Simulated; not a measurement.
# Ga2N6La2, r2SCAN: a self-consistent calculation at fixed positions

Program: an electronic-structure code (development build), plane waves with its own PAW datasets. The cell is a known structure type with other elements put in, at an estimated volume. It was generated, and needn't be a real material.

## Input

Lengths are in Å, energies in eV and positions fractional. Keys for the starting density, mixing and convergence are left out.

```yaml
crystal:
  lattice:
    - [2.76657, 1.597282, 4.469715]
    - [-2.76657, 1.597282, 4.469715]
    - [0.0, -3.194555, 4.469715]
  atoms:
    - { symbol: Ga, position: [0.0, 0.0, 0.0] }
    - { symbol: Ga, position: [0.5, 0.5, 0.5] }
    - { symbol: "N", position: [0.8048, 0.6952, 0.25] }
    - { symbol: "N", position: [0.25, 0.8048, 0.6952] }
    - { symbol: "N", position: [0.6952, 0.25, 0.8048] }
    - { symbol: "N", position: [0.1952, 0.3048, 0.75] }
    - { symbol: "N", position: [0.75, 0.1952, 0.3048] }
    - { symbol: "N", position: [0.3048, 0.75, 0.1952] }
    - { symbol: La, position: [0.25, 0.25, 0.25] }
    - { symbol: La, position: [0.75, 0.75, 0.75] }
kpoints:
  mp_grid: { grid: [4, 4, 4], shift: [0.5, 0.5, 0.5] }
magnetization:
  spin_polarized: false
scf:
  occupations: { method: fermi_dirac }
  lower_state_search: "off"
hamiltonian:
  pseudopotentials: { kind: paw }
  xc: r2scan
basis:
  ecutwfc: 500
```

## Result

- Free energy: -22418.5300 eV per cell, -2241.8530 eV per atom (its zero depends on the PAW datasets)
- Energy extrapolated to zero smearing: -22418.3916 eV per cell
- Valence electrons: 78
- k-points at the start of the run: 10
- Spin: not polarised

Electrons near each atom are the smooth valence density's integral over a sphere (radii in Å: Ga 1.40, N 1.02, La 1.40). The spheres may overlap, only waves up to 11 Å⁻¹ are summed, and the values aren't ionic charges.

| Atom | Electrons |
|---|---|
| Ga 1 | 13.34 |
| Ga 2 | 13.34 |
| N 3 | 4.78 |
| N 4 | 4.78 |
| N 5 | 4.78 |
| N 6 | 4.78 |
| N 7 | 4.78 |
| N 8 | 4.78 |
| La 9 | 8.26 |
| La 10 | 8.26 |

Long-wave Fourier components of the smooth valence density, as its integral over the cell times exp(-iG·r), in electrons:

| h k l | d, Å | Re | Im |
|---|---|---|---|
| 1 0 1 | 3.898 | 15.8 | 0.00 |
| 0 1 1 | 3.898 | 15.8 | 0.00 |
| 1 1 0 | 3.898 | 15.8 | 0.00 |
| 1 -1 0 | 2.767 | 17.1 | 0.00 |
| 0 1 -1 | 2.767 | 17.1 | 0.00 |
| 1 0 -1 | 2.767 | 17.1 | 0.00 |
| 1 1 2 | 2.747 | 18.4 | 0.00 |
| 2 1 1 | 2.747 | 18.4 | 0.00 |
| 1 2 1 | 2.747 | 18.4 | 0.00 |
| 0 1 2 | 2.352 | 6.99 | 0.00 |
| 0 2 1 | 2.352 | -6.99 | 0.00 |
| 1 0 2 | 2.352 | -6.99 | 0.00 |
| 1 2 0 | 2.352 | 6.99 | 0.00 |
| 2 0 1 | 2.352 | 6.99 | 0.00 |

This state isn't known to be the ground state.
